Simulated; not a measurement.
# Y2H2O2, a composed functional: a self-consistent calculation at fixed positions

Program: an electronic-structure code (development build), plane waves with its own PAW datasets. The cell is a known structure type with other elements put in, at an estimated volume. It was generated, and needn't be a real material.

## Input

Lengths are in Å, energies in eV and positions fractional. Keys for the starting density, mixing and convergence are left out.

```yaml
crystal:
  lattice:
    - [3.51375, 0.0, 0.0]
    - [0.0, 3.51375, 0.0]
    - [0.0, 0.0, 6.792768]
  atoms:
    - { symbol: "Y", position: [0.0, 0.5, 0.2] }
    - { symbol: "Y", position: [0.5, 0.0, 0.8] }
    - { symbol: H, position: [0.0, 0.0, 0.0] }
    - { symbol: H, position: [0.5, 0.5, 0.0] }
    - { symbol: O, position: [0.0, 0.5, 0.7] }
    - { symbol: O, position: [0.5, 0.0, 0.3] }
kpoints:
  mp_grid: { grid: [5, 5, 3], shift: [0.0, 0.0, 0.0] }
magnetization:
  spin_polarized: false
scf:
  occupations: { method: fermi_dirac }
  lower_state_search: "off"
hamiltonian:
  pseudopotentials: { kind: paw }
  xc: { exchange: { slater: 0.29, pbe: 0.71 }, correlation: pbesol }
basis:
  ecutwfc: 420
```

## Result

- Free energy: -8790.3283 eV per cell, -1465.0547 eV per atom (its zero depends on the PAW datasets)
- Energy extrapolated to zero smearing: -8790.3283 eV per cell
- Valence electrons: 36
- k-points at the start of the run: 12
- Spin: not polarised

Electrons near each atom are the smooth valence density's integral over a sphere (radii in Å: Y 1.40, H 0.66, O 0.95). The spheres may overlap, only waves up to 11 Å⁻¹ are summed, and the values aren't ionic charges.

| Atom | Electrons |
|---|---|
| Y 1 | 8.74 |
| Y 2 | 8.74 |
| H 3 | 0.71 |
| H 4 | 0.71 |
| O 5 | 5.51 |
| O 6 | 5.51 |

Long-wave Fourier components of the smooth valence density, as its integral over the cell times exp(-iG·r), in electrons:

| h k l | d, Å | Re | Im |
|---|---|---|---|
| 0 0 1 | 6.793 | 4.00 | 0.00 |
| 0 0 2 | 3.396 | -15.8 | 0.00 |
| 0 1 1 | 3.121 | 0.00 | 1.46 |
| 0 1 -1 | 3.121 | 0.00 | -1.46 |
| 1 0 1 | 3.121 | 0.00 | -1.46 |
| 1 0 -1 | 3.121 | 0.00 | 1.46 |
| 1 1 0 | 2.485 | -14.6 | 0.00 |
| 1 -1 0 | 2.485 | -14.6 | 0.00 |
| 0 1 2 | 2.442 | 0.00 | 9.23 |
| 0 1 -2 | 2.442 | 0.00 | -9.23 |
| 1 0 2 | 2.442 | 0.00 | -9.23 |
| 1 0 -2 | 2.442 | 0.00 | 9.23 |
| 1 1 1 | 2.333 | 1.10 | 0.00 |
| 1 1 -1 | 2.333 | 1.10 | 0.00 |

This state isn't known to be the ground state.
